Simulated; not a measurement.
# Ho4F2, PBE: a self-consistent calculation at fixed positions

Program: an electronic-structure code (development build), plane waves with its own PAW datasets. The cell is a known structure type with other elements put in, then strained and with its atoms displaced. It was generated, and needn't be a real material.

## Input

Lengths are in Å, energies in eV and positions fractional. Keys for the starting density, mixing and convergence are left out.

```yaml
crystal:
  lattice:
    - [4.877783, 0.043391, 0.115828]
    - [-2.401314, 4.15622, -0.080087]
    - [0.144521, -0.031945, 6.026152]
  atoms:
    - { symbol: Ho, position: [0.998889, 0.024307, 0.968065] }
    - { symbol: Ho, position: [0.995656, 0.96228, 0.458307] }
    - { symbol: F, position: [0.380851, 0.723062, 0.236567] }
    - { symbol: F, position: [0.610492, 0.306995, 0.769296] }
    - { symbol: Ho, position: [0.368663, 0.656508, 0.763741] }
    - { symbol: Ho, position: [0.670067, 0.293547, 0.240615] }
kpoints:
  mp_grid: { grid: [4, 4, 3], shift: [0.5, 0.0, 0.5] }
magnetization:
  spin_polarized: false
scf:
  occupations: { method: fermi_dirac }
  lower_state_search: "off"
hamiltonian:
  pseudopotentials: { kind: paw }
  xc: pbe
basis:
  ecutwfc: 420
```

## Result

- Free energy: -46883.7188 eV per cell, -7813.9531 eV per atom (its zero depends on the PAW datasets)
- Energy extrapolated to zero smearing: -46882.5829 eV per cell
- Valence electrons: 98
- k-points at the start of the run: 24
- Spin: not polarised

Electrons near each atom are the smooth valence density's integral over a sphere (radii in Å: Ho 1.40, F 0.96). The spheres may overlap, only waves up to 11 Å⁻¹ are summed, and the values aren't ionic charges.

| Atom | Electrons |
|---|---|
| Ho 1 | 19.29 |
| Ho 2 | 19.23 |
| F 3 | 6.63 |
| F 4 | 6.63 |
| Ho 5 | 19.11 |
| Ho 6 | 19.14 |

Long-wave Fourier components of the smooth valence density, as its integral over the cell times exp(-iG·r), in electrons:

| h k l | d, Å | Re | Im |
|---|---|---|---|
| 0 0 1 | 6.021 | 4.28 | -1.16 |
| 1 0 0 | 4.243 | 4.76 | 2.67 |
| 0 1 0 | 4.177 | 15.4 | -0.56 |
| 1 -1 0 | 4.176 | 11.3 | 3.04 |
| 1 0 1 | 3.529 | 14.6 | -4.38 |
| 1 -1 1 | 3.509 | -17.1 | 13.3 |
| 0 1 -1 | 3.450 | 13.4 | 0.54 |
| 0 1 1 | 3.414 | -14.9 | -11.5 |
| 1 0 -1 | 3.411 | -18.0 | 3.60 |
| 1 -1 -1 | 3.359 | 14.4 | -1.79 |
| 0 0 2 | 3.010 | -13.6 | 13.2 |
| 1 0 2 | 2.498 | 43.1 | 8.31 |
| 1 -1 2 | 2.498 | 35.3 | 7.86 |
| 0 1 -2 | 2.455 | 34.1 | -7.06 |

This state isn't known to be the ground state.
